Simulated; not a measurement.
# SF, a composed functional: a self-consistent calculation at fixed positions

Program: an electronic-structure code (development build), plane waves with its own PAW datasets. The cell is a known structure type with other elements put in, at an estimated volume. It was generated, and needn't be a real material.

## Input

Lengths are in Å, energies in eV and positions fractional. Keys for the starting density, mixing and convergence are left out.

```yaml
crystal:
  lattice:
    - [0.0, 2.406161, 2.406161]
    - [2.406161, 0.0, 2.406161]
    - [2.406161, 2.406161, 0.0]
  atoms:
    - { symbol: S, position: [0.5, 0.5, 0.5] }
    - { symbol: F, position: [0.0, 0.0, 0.0] }
kpoints:
  mp_grid: { grid: [4, 4, 4], shift: [0, 0, 0] }
magnetization:
  spin_polarized: false
scf:
  occupations: { method: gaussian, width: 0.0136 }
hamiltonian:
  pseudopotentials: { kind: paw }
  xc: { exchange: pbesol, correlation: pbesol, exx: { coeff: 0.27 } }
basis:
  ecutwfc: 420
```

## Result

The hybrid ran on the mesh above. Its free energy and density were then corrected to a 6×6×6 mesh, by adding the change that a PBEsol run showed between the two meshes.

- Free energy: -1687.8230 eV per cell, -843.9115 eV per atom (its zero depends on the PAW datasets)
- Valence electrons: 13
- k-points at the start of the run: 8
- Spin: not polarised

Electrons near each atom are the smooth valence density's integral over a sphere (radii in Å: S 1.32, F 0.96). The spheres may overlap, only waves up to 11 Å⁻¹ are summed, and the values aren't ionic charges.

| Atom | Electrons |
|---|---|
| S 1 | 4.68 |
| F 2 | 6.55 |

Long-wave Fourier components of the smooth valence density, as its integral over the cell times exp(-iG·r), in electrons:

| h k l | d, Å | Re | Im |
|---|---|---|---|
| 0 0 1 | 2.778 | 3.07 | 0.00 |
| 0 1 0 | 2.778 | 3.07 | 0.00 |
| 1 0 0 | 2.778 | 3.07 | 0.00 |
| 1 1 1 | 2.778 | 3.07 | 0.00 |
| 0 1 1 | 2.406 | 6.15 | 0.00 |
| 1 0 1 | 2.406 | 6.15 | 0.00 |
| 1 1 0 | 2.406 | 6.15 | 0.00 |
| 0 1 -1 | 1.701 | 3.48 | 0.00 |
| 1 0 -1 | 1.701 | 3.48 | 0.00 |
| 1 1 2 | 1.701 | 3.48 | 0.00 |
| 1 2 1 | 1.701 | 3.48 | 0.00 |
| 1 -1 0 | 1.701 | 3.48 | 0.00 |
| 2 1 1 | 1.701 | 3.48 | 0.00 |
| 0 1 2 | 1.451 | 2.47 | 0.00 |

A later search on this cell and these settings reached a state 63 meV per atom lower, so the state above isn't the ground state.
